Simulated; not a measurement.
# Cd4Au4Pr4, a composed functional: a self-consistent calculation at fixed positions

Program: an electronic-structure code (development build), plane waves with its own PAW datasets. The cell is disordered. It was generated, and needn't be a real material.

## Input

Lengths are in Å, energies in eV and positions fractional. Keys for the starting density, mixing and convergence are left out.

```yaml
crystal:
  lattice:
    - [6.584959, 1.068056, 0.847342]
    - [-0.552863, 6.950774, 1.026019]
    - [-2.303091, 0.589771, 6.867526]
  atoms:
    - { symbol: Cd, position: [0.44757, 0.548852, 0.890177] }
    - { symbol: Cd, position: [0.878436, 0.007181, 0.003992] }
    - { symbol: Cd, position: [0.978774, 0.999866, 0.655255] }
    - { symbol: Cd, position: [0.667287, 0.720635, 0.173786] }
    - { symbol: Au, position: [0.981485, 0.545457, 0.035622] }
    - { symbol: Au, position: [0.253305, 0.797012, 0.057909] }
    - { symbol: Au, position: [0.120587, 0.654579, 0.590853] }
    - { symbol: Au, position: [0.646219, 0.857924, 0.492606] }
    - { symbol: Pr, position: [0.781184, 0.411774, 0.681797] }
    - { symbol: Pr, position: [0.726951, 0.26163, 0.257421] }
    - { symbol: Pr, position: [0.245192, 0.141394, 0.28727] }
    - { symbol: Pr, position: [0.39192, 0.143196, 0.783556] }
kpoints:
  mp_grid: { grid: [3, 3, 3], shift: [0.0, 0.5, 0.0] }
magnetization:
  spin_polarized: false
scf:
  occupations: { method: fermi_dirac }
  lower_state_search: standard
hamiltonian:
  pseudopotentials: { kind: paw }
  xc: { exchange: r2scan, correlation: pbe }
basis:
  ecutwfc: 500
```

## Result

- Free energy: -113503.7810 eV per cell, -9458.6484 eV per atom (its zero depends on the PAW datasets)
- Energy extrapolated to zero smearing: -113503.1012 eV per cell
- Valence electrons: 208
- k-points at the start of the run: 14
- Spin: not polarised

Electrons near each atom are the smooth valence density's integral over a sphere (radii in Å: Cd 1.40, Au 1.40, Pr 1.40). The spheres may overlap, only waves up to 11 Å⁻¹ are summed, and the values aren't ionic charges.

| Atom | Electrons |
|---|---|
| Cd 1 | 18.87 |
| Cd 2 | 18.93 |
| Cd 3 | 18.93 |
| Cd 4 | 18.85 |
| Au 5 | 17.87 |
| Au 6 | 17.94 |
| Au 7 | 17.79 |
| Au 8 | 17.87 |
| Pr 9 | 10.42 |
| Pr 10 | 10.47 |
| Pr 11 | 10.37 |
| Pr 12 | 10.37 |

Long-wave Fourier components of the smooth valence density, as its integral over the cell times exp(-iG·r), in electrons:

| h k l | d, Å | Re | Im |
|---|---|---|---|
| 0 0 1 | 6.894 | 26.6 | 7.75 |
| 0 1 0 | 6.762 | 8.83 | 38.6 |
| 1 0 0 | 6.544 | 16.2 | 15.3 |
| 0 1 1 | 5.633 | -9.91 | 4.63 |
| 1 0 -1 | 5.337 | -15.0 | -16.8 |
| 1 1 0 | 5.095 | 16.6 | 4.77 |
| 1 -1 0 | 4.389 | 9.35 | 9.36 |
| 1 -1 -1 | 4.373 | -1.27 | -3.43 |
| 1 0 1 | 4.316 | 12.5 | 3.84 |
| 0 1 -1 | 4.292 | -22.3 | 11.3 |
| 1 1 1 | 4.172 | 0.51 | 21.9 |
| 1 1 -1 | 4.027 | 38.5 | -31.7 |
| 0 1 2 | 3.466 | 30.1 | 29.7 |
| 0 0 2 | 3.447 | 20.9 | -35.7 |

This state isn't known to be the ground state.
